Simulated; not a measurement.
# TiSnPd2, r2SCAN: a self-consistent calculation at fixed positions

Program: an electronic-structure code (development build), plane waves with its own PAW datasets. The cell is a known structure type with other elements put in, then strained and with its atoms displaced. It was generated, and needn't be a real material.

## Input

Lengths are in Å, energies in eV and positions fractional. Keys for the starting density, mixing and convergence are left out.

```yaml
crystal:
  lattice:
    - [0.057209, 3.19727, 3.176269]
    - [3.207953, 0.044671, 3.188808]
    - [3.158612, 3.160468, 0.094012]
  atoms:
    - { symbol: Ti, position: [0.491228, 0.499203, 0.507654] }
    - { symbol: Sn, position: [0.996175, 0.990109, 0.022227] }
    - { symbol: Pd, position: [0.234302, 0.241968, 0.250886] }
    - { symbol: Pd, position: [0.750383, 0.732534, 0.762267] }
kpoints:
  mp_grid: { grid: [5, 5, 5], shift: [0.0, 0.0, 0.5] }
magnetization:
  spin_polarized: false
scf:
  occupations: { method: cold, width: 0.0857 }
  lower_state_search: "off"
hamiltonian:
  pseudopotentials: { kind: paw }
  xc: r2scan
basis:
  ecutwfc: 500
```

## Result

- Free energy: -22516.7707 eV per cell, -5629.1927 eV per atom (its zero depends on the PAW datasets)
- Energy extrapolated to zero smearing: -22516.7697 eV per cell
- Valence electrons: 62
- k-points at the start of the run: 63
- Spin: not polarised

Electrons near each atom are the smooth valence density's integral over a sphere (radii in Å: Ti 1.40, Sn 1.40, Pd 1.40). The spheres may overlap, only waves up to 11 Å⁻¹ are summed, and the values aren't ionic charges.

| Atom | Electrons |
|---|---|
| Ti 1 | 10.90 |
| Sn 2 | 12.53 |
| Pd 3 | 17.59 |
| Pd 4 | 17.59 |

Long-wave Fourier components of the smooth valence density, as the integral over the cell of the density times exp(-iG·r), in electrons:

| h k l | d, Å | Re | Im |
|---|---|---|---|
| 1 1 1 | 3.711 | -0.38 | -0.74 |
| 0 1 0 | 3.642 | 0.33 | 0.49 |
| 1 0 0 | 3.623 | 2.49 | -0.17 |
| 0 0 1 | 3.566 | 1.98 | -0.94 |
| 1 0 1 | 3.156 | -8.23 | -1.10 |
| 0 1 1 | 3.153 | -8.28 | -1.95 |
| 1 1 0 | 3.133 | -8.08 | -1.93 |
| 1 2 1 | 2.261 | 28.9 | 3.07 |
| 2 1 1 | 2.253 | 28.7 | 2.53 |
| 1 1 2 | 2.233 | 28.5 | -0.55 |
| 1 -1 0 | 2.228 | 28.5 | -0.51 |
| 0 1 -1 | 2.195 | 27.8 | 3.50 |
| 1 0 -1 | 2.186 | 27.7 | 2.99 |
| 1 2 2 | 1.924 | 1.20 | -0.39 |

This state isn't known to be the ground state.
